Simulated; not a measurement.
# O5Zr, r2SCAN: a self-consistent calculation at fixed positions

Program: an electronic-structure code (development build), plane waves with its own PAW datasets. The cell is a known structure type with other elements put in, at an estimated volume. It was generated, and needn't be a real material.

## Input

Lengths are in Å, energies in eV and positions fractional. Keys for the starting density, mixing and convergence are left out.

```yaml
crystal:
  lattice:
    - [2.184445, 3.783569, 0.0]
    - [-2.184445, 3.783569, 0.0]
    - [0.0, 0.0, 3.536974]
  atoms:
    - { symbol: O, position: [0.3333, 0.3334, 0.0] }
    - { symbol: O, position: [0.6666, 0.6667, 0.0] }
    - { symbol: O, position: [0.5, 0.5, 0.5] }
    - { symbol: O, position: [0.5, 0.0, 0.5] }
    - { symbol: O, position: [0.0, 0.5, 0.5] }
    - { symbol: Zr, position: [0.0, 0.0, 0.0] }
kpoints:
  mp_grid: { grid: [5, 5, 5], shift: [0.0, 0.0, 0.0] }
magnetization:
  spin_polarized: false
scf:
  occupations: { method: fermi_dirac }
  lower_state_search: "off"
hamiltonian:
  pseudopotentials: { kind: paw }
  xc: r2scan
basis:
  ecutwfc: 500
```

## Result

- Free energy: -7021.9650 eV per cell, -1170.3275 eV per atom (its zero depends on the PAW datasets)
- Energy extrapolated to zero smearing: -7021.9002 eV per cell
- Valence electrons: 42
- k-points at the start of the run: 27
- Spin: not polarised

Electrons near each atom are the smooth valence density's integral over a sphere (radii in Å: O 0.95, Zr 1.40). The spheres may overlap, only waves up to 11 Å⁻¹ are summed, and the values aren't ionic charges.

| Atom | Electrons |
|---|---|
| O 1 | 5.40 |
| O 2 | 5.40 |
| O 3 | 5.32 |
| O 4 | 5.32 |
| O 5 | 5.32 |
| Zr 6 | 9.34 |

Long-wave Fourier components of the smooth valence density, as its integral over the cell times exp(-iG·r), in electrons:

| h k l | d, Å | Re | Im |
|---|---|---|---|
| 0 1 0 | 3.784 | -2.75 | 0.00 |
| 1 0 0 | 3.784 | -2.75 | 0.00 |
| 1 1 0 | 3.784 | -2.75 | 0.00 |
| 0 0 1 | 3.537 | 2.18 | 0.00 |
| 0 1 1 | 2.584 | 4.66 | 0.00 |
| 0 1 -1 | 2.584 | 4.66 | 0.00 |
| 1 0 1 | 2.584 | 4.66 | 0.00 |
| 1 0 -1 | 2.584 | 4.66 | 0.00 |
| 1 1 1 | 2.584 | 4.66 | 0.00 |
| 1 1 -1 | 2.584 | 4.66 | 0.00 |
| 1 -1 0 | 2.184 | 6.64 | 0.00 |
| 1 2 0 | 2.184 | 6.64 | 0.00 |
| 2 1 0 | 2.184 | 6.64 | 0.00 |
| 0 2 0 | 1.892 | 8.22 | 0.00 |

This state isn't known to be the ground state.
